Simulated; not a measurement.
# TaAl, a composed functional: a self-consistent calculation at fixed positions

Program: an electronic-structure code (development build), plane waves with its own PAW datasets. The cell is a known structure type with other elements put in, then strained and with its atoms displaced. It was generated, and needn't be a real material.

## Input

Lengths are in Å, energies in eV and positions fractional. Keys for the starting density, mixing and convergence are left out.

```yaml
crystal:
  lattice:
    - [3.040272, 0.002826, 0.006682]
    - [0.002826, 3.107554, 0.105618]
    - [0.006682, 0.105618, 3.133493]
  atoms:
    - { symbol: Ta, position: [0.490405, 0.480683, 0.511108] }
    - { symbol: Al, position: [0.079781, 0.974658, 0.048901] }
kpoints:
  mp_grid: { grid: [4, 4, 4], shift: [0, 0, 0] }
magnetization:
  spin_polarized: false
scf:
  occupations: { method: fermi_dirac }
hamiltonian:
  pseudopotentials: { kind: paw }
  xc:
    exchange: pbe
    correlation: pbe
    exx: { coeff: 0.283, omega: 0.3 }
basis:
  ecutwfc: 420
```

## Result

The hybrid ran on the mesh above. Its free energy and density were then corrected to a 6×6×6 mesh, by adding the change that a PBE run showed between the two meshes.

- Free energy: -10469.8900 eV per cell, -5234.9450 eV per atom (its zero depends on the PAW datasets)
- Valence electrons: 16
- k-points at the start of the run: 36
- Spin: not polarised

Electrons near each atom are the smooth valence density's integral over a sphere (radii in Å: Ta 1.40, Al 1.40). The spheres may overlap, only waves up to 11 Å⁻¹ are summed, and the values aren't ionic charges.

| Atom | Electrons |
|---|---|
| Ta 1 | 11.54 |
| Al 2 | 2.84 |

Long-wave Fourier components of the smooth valence density, as its integral over the cell times exp(-iG·r), in electrons:

| h k l | d, Å | Re | Im |
|---|---|---|---|
| 0 0 1 | 3.128 | -6.31 | 0.25 |
| 0 1 0 | 3.102 | -6.17 | -0.72 |
| 1 0 0 | 3.040 | -6.18 | -0.77 |
| 0 1 1 | 2.281 | 4.41 | 0.22 |
| 1 0 1 | 2.185 | 3.95 | -0.03 |
| 1 0 -1 | 2.176 | 3.90 | 0.51 |
| 1 1 0 | 2.173 | 3.83 | 0.71 |
| 1 -1 0 | 2.170 | 3.86 | -0.23 |
| 0 1 -1 | 2.132 | 3.63 | 0.69 |
| 1 1 1 | 1.828 | -2.89 | -0.17 |
| 1 -1 -1 | 1.821 | -2.89 | 0.05 |
| 1 -1 1 | 1.747 | -2.58 | 0.54 |
| 1 1 -1 | 1.744 | -2.60 | -0.60 |
| 0 0 2 | 1.564 | 1.79 | -0.19 |

This state isn't known to be the ground state.
